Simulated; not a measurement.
# Ni2As2, PBEsol: a self-consistent calculation at fixed positions

Program: an electronic-structure code (development build), plane waves with its own PAW datasets. The cell is a known structure type with other elements put in, then strained and with its atoms displaced. It was generated, and needn't be a real material.

## Input

Lengths are in Å, energies in eV and positions fractional. Keys for the starting density, mixing and convergence are left out.

```yaml
crystal:
  lattice:
    - [3.691762, 0.001916, -0.01347]
    - [-1.844222, 3.231674, 0.005396]
    - [-0.017558, -0.002016, 4.789199]
  atoms:
    - { symbol: Ni, position: [0.017331, 0.979514, 0.033154] }
    - { symbol: Ni, position: [0.001912, 0.969036, 0.507036] }
    - { symbol: As, position: [0.30941, 0.657563, 0.263284] }
    - { symbol: As, position: [0.67055, 0.353531, 0.771059] }
kpoints:
  mp_grid: { grid: [6, 6, 4], shift: [0.0, 0.5, 0.5] }
magnetization:
  spin_polarized: false
scf:
  occupations: { method: methfessel_paxton, width: 0.0933 }
  lower_state_search: "off"
hamiltonian:
  pseudopotentials: { kind: paw }
  xc: pbesol
basis:
  ecutwfc: 420
```

## Result

- Free energy: -21236.9564 eV per cell, -5309.2391 eV per atom (its zero depends on the PAW datasets)
- Energy extrapolated to zero smearing: -21236.9567 eV per cell
- Valence electrons: 66
- k-points at the start of the run: 72
- Spin: not polarised

Electrons near each atom are the smooth valence density's integral over a sphere (radii in Å: Ni 1.38, As 1.40). The spheres may overlap, only waves up to 11 Å⁻¹ are summed, and the values aren't ionic charges.

| Atom | Electrons |
|---|---|
| Ni 1 | 18.15 |
| Ni 2 | 18.09 |
| As 3 | 14.30 |
| As 4 | 14.16 |

Long-wave Fourier components of the smooth valence density, as the integral over the cell of the density times exp(-iG·r), in electrons:

| h k l | d, Å | Re | Im |
|---|---|---|---|
| 0 0 1 | 4.789 | 0.28 | -2.67 |
| 0 1 0 | 3.233 | 15.7 | 4.98 |
| 1 0 0 | 3.207 | 19.2 | -2.26 |
| 1 -1 0 | 3.204 | 17.1 | -7.23 |
| 0 1 -1 | 2.680 | -15.6 | 0.10 |
| 0 1 1 | 2.678 | 14.8 | -5.06 |
| 1 0 -1 | 2.673 | 16.2 | 3.67 |
| 1 -1 -1 | 2.671 | -15.7 | -1.61 |
| 1 0 1 | 2.657 | -17.4 | -2.53 |
| 1 -1 1 | 2.656 | 14.8 | -2.51 |
| 0 0 2 | 2.395 | 6.35 | -2.29 |
| 1 0 -2 | 1.925 | 25.9 | 5.60 |
| 0 1 -2 | 1.925 | 25.6 | 9.40 |
| 1 -1 -2 | 1.924 | 25.9 | 2.49 |

This state isn't known to be the ground state. Spin polarisation was switched off, and a magnetic state may lie much lower.
